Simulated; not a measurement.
# Pt2ScSi2, r2SCAN: a self-consistent calculation at fixed positions

Program: an electronic-structure code (development build), plane waves with its own PAW datasets. The cell is a known structure type with other elements put in, then strained and with its atoms displaced. It was generated, and needn't be a real material.

## Input

Lengths are in Å, energies in eV and positions fractional. Keys for the starting density, mixing and convergence are left out.

```yaml
crystal:
  lattice:
    - [0.054789, 4.178868, 0.022833]
    - [4.012346, 0.054789, -0.138815]
    - [2.200567, 2.08936, -4.991695]
  atoms:
    - { symbol: Pt, position: [0.751326, 0.22613, 0.503839] }
    - { symbol: Pt, position: [0.241405, 0.75357, 0.507726] }
    - { symbol: Sc, position: [0.001743, 0.998709, 0.00703] }
    - { symbol: Si, position: [0.385952, 0.390727, 0.234642] }
    - { symbol: Si, position: [0.608989, 0.616905, 0.789335] }
kpoints:
  mp_grid: { grid: [5, 5, 4], shift: [0.0, 0.5, 0.5] }
magnetization:
  spin_polarized: false
scf:
  occupations: { method: gaussian, width: 0.0352 }
  lower_state_search: "off"
hamiltonian:
  pseudopotentials: { kind: paw }
  xc: r2scan
basis:
  ecutwfc: 500
```

## Result

- Free energy: -28496.7170 eV per cell, -5699.3434 eV per atom (its zero depends on the PAW datasets)
- Energy extrapolated to zero smearing: -28496.7163 eV per cell
- Valence electrons: 55
- k-points at the start of the run: 50
- Spin: not polarised

Electrons near each atom are the smooth valence density's integral over a sphere (radii in Å: Pt 1.40, Sc 1.40, Si 1.40). The spheres may overlap, only waves up to 11 Å⁻¹ are summed, and the values aren't ionic charges.

| Atom | Electrons |
|---|---|
| Pt 1 | 17.29 |
| Pt 2 | 17.27 |
| Sc 3 | 9.33 |
| Si 4 | 3.98 |
| Si 5 | 3.96 |

Long-wave Fourier components of the smooth valence density, as its integral over the cell times exp(-iG·r), in electrons:

| h k l | d, Å | Re | Im |
|---|---|---|---|
| 0 0 1 | 4.925 | -20.1 | 0.62 |
| 1 0 0 | 3.863 | 5.48 | -0.11 |
| 1 0 1 | 3.829 | 4.13 | -0.24 |
| 0 1 1 | 3.801 | 2.05 | -0.06 |
| 0 1 0 | 3.624 | 6.86 | 0.26 |
| 1 1 1 | 2.931 | -13.1 | -1.56 |
| 1 -1 0 | 2.852 | -12.9 | 0.82 |
| 0 1 2 | 2.629 | 8.20 | -0.56 |
| 1 0 -1 | 2.597 | 5.24 | 0.18 |
| 1 1 2 | 2.566 | 24.0 | -0.27 |
| 1 0 2 | 2.566 | 6.03 | -0.61 |
| 1 -1 -1 | 2.532 | 23.6 | 0.07 |
| 1 1 0 | 2.474 | 22.8 | 1.52 |
| 0 0 2 | 2.462 | 21.7 | -1.59 |

This state isn't known to be the ground state.
